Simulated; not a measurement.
# Tb4Rh4Si4, r2SCAN: a self-consistent calculation at fixed positions

Program: an electronic-structure code (development build), plane waves with its own PAW datasets. The cell is a known structure type with other elements put in, then strained and with its atoms displaced. It was generated, and needn't be a real material.

## Input

Lengths are in Å, energies in eV and positions fractional. Keys for the starting density, mixing and convergence are left out.

```yaml
crystal:
  lattice:
    - [6.689276, -0.004973, 0.070319]
    - [-0.003051, 4.160972, 0.003203]
    - [0.076103, 0.00565, 7.326879]
  atoms:
    - { symbol: Tb, position: [0.009281, 0.265153, 0.695161] }
    - { symbol: Tb, position: [0.489693, 0.749043, 0.192001] }
    - { symbol: Tb, position: [0.50842, 0.238193, 0.810595] }
    - { symbol: Tb, position: [0.995113, 0.745379, 0.308665] }
    - { symbol: Rh, position: [0.160139, 0.260437, 0.067826] }
    - { symbol: Rh, position: [0.349813, 0.756756, 0.563777] }
    - { symbol: Rh, position: [0.65808, 0.240809, 0.427823] }
    - { symbol: Rh, position: [0.844642, 0.762501, 0.93554] }
    - { symbol: Si, position: [0.275379, 0.243662, 0.327645] }
    - { symbol: Si, position: [0.233861, 0.753579, 0.827326] }
    - { symbol: Si, position: [0.781672, 0.243062, 0.164369] }
    - { symbol: Si, position: [0.731365, 0.748009, 0.676194] }
kpoints:
  mp_grid: { grid: [3, 4, 3], shift: [0.5, 0.5, 0.5] }
magnetization:
  spin_polarized: false
scf:
  occupations: { method: fermi_dirac, width: 0.1302 }
  lower_state_search: standard
hamiltonian:
  pseudopotentials: { kind: paw }
  xc: r2scan
basis:
  ecutwfc: 500
```

## Result

- Free energy: -68029.7896 eV per cell, -5669.1491 eV per atom (its zero depends on the PAW datasets)
- Energy extrapolated to zero smearing: -68029.4235 eV per cell
- Valence electrons: 160
- k-points at the start of the run: 18
- Spin: not polarised

Electrons near each atom are the smooth valence density's integral over a sphere (radii in Å: Tb 1.40, Rh 1.40, Si 1.40). The spheres may overlap, only waves up to 11 Å⁻¹ are summed, and the values aren't ionic charges.

| Atom | Electrons |
|---|---|
| Tb 1 | 17.04 |
| Tb 2 | 17.05 |
| Tb 3 | 17.06 |
| Tb 4 | 17.04 |
| Rh 5 | 16.64 |
| Rh 6 | 16.61 |
| Rh 7 | 16.58 |
| Rh 8 | 16.65 |
| Si 9 | 4.11 |
| Si 10 | 4.09 |
| Si 11 | 4.06 |
| Si 12 | 4.09 |

Long-wave Fourier components of the smooth valence density, as its integral over the cell times exp(-iG·r), in electrons:

| h k l | d, Å | Re | Im |
|---|---|---|---|
| 0 0 1 | 7.326 | 0.87 | -0.89 |
| 1 0 0 | 6.688 | -0.49 | -0.51 |
| 1 0 1 | 4.992 | 7.36 | 0.22 |
| 1 0 -1 | 4.889 | 8.10 | -0.22 |
| 0 1 0 | 4.161 | 0.91 | 0.11 |
| 0 0 2 | 3.663 | -10.9 | 1.28 |
| 0 1 1 | 3.620 | 23.0 | -0.07 |
| 0 1 -1 | 3.616 | -23.1 | -1.37 |
| 1 -1 0 | 3.535 | -3.16 | 1.95 |
| 1 1 0 | 3.531 | -2.99 | 1.45 |
| 2 0 0 | 3.344 | 26.3 | 0.71 |
| 1 0 2 | 3.241 | -26.3 | 0.02 |
| 1 -1 1 | 3.196 | 31.8 | 0.00 |
| 1 1 1 | 3.196 | -29.4 | -0.19 |

This state isn't known to be the ground state.
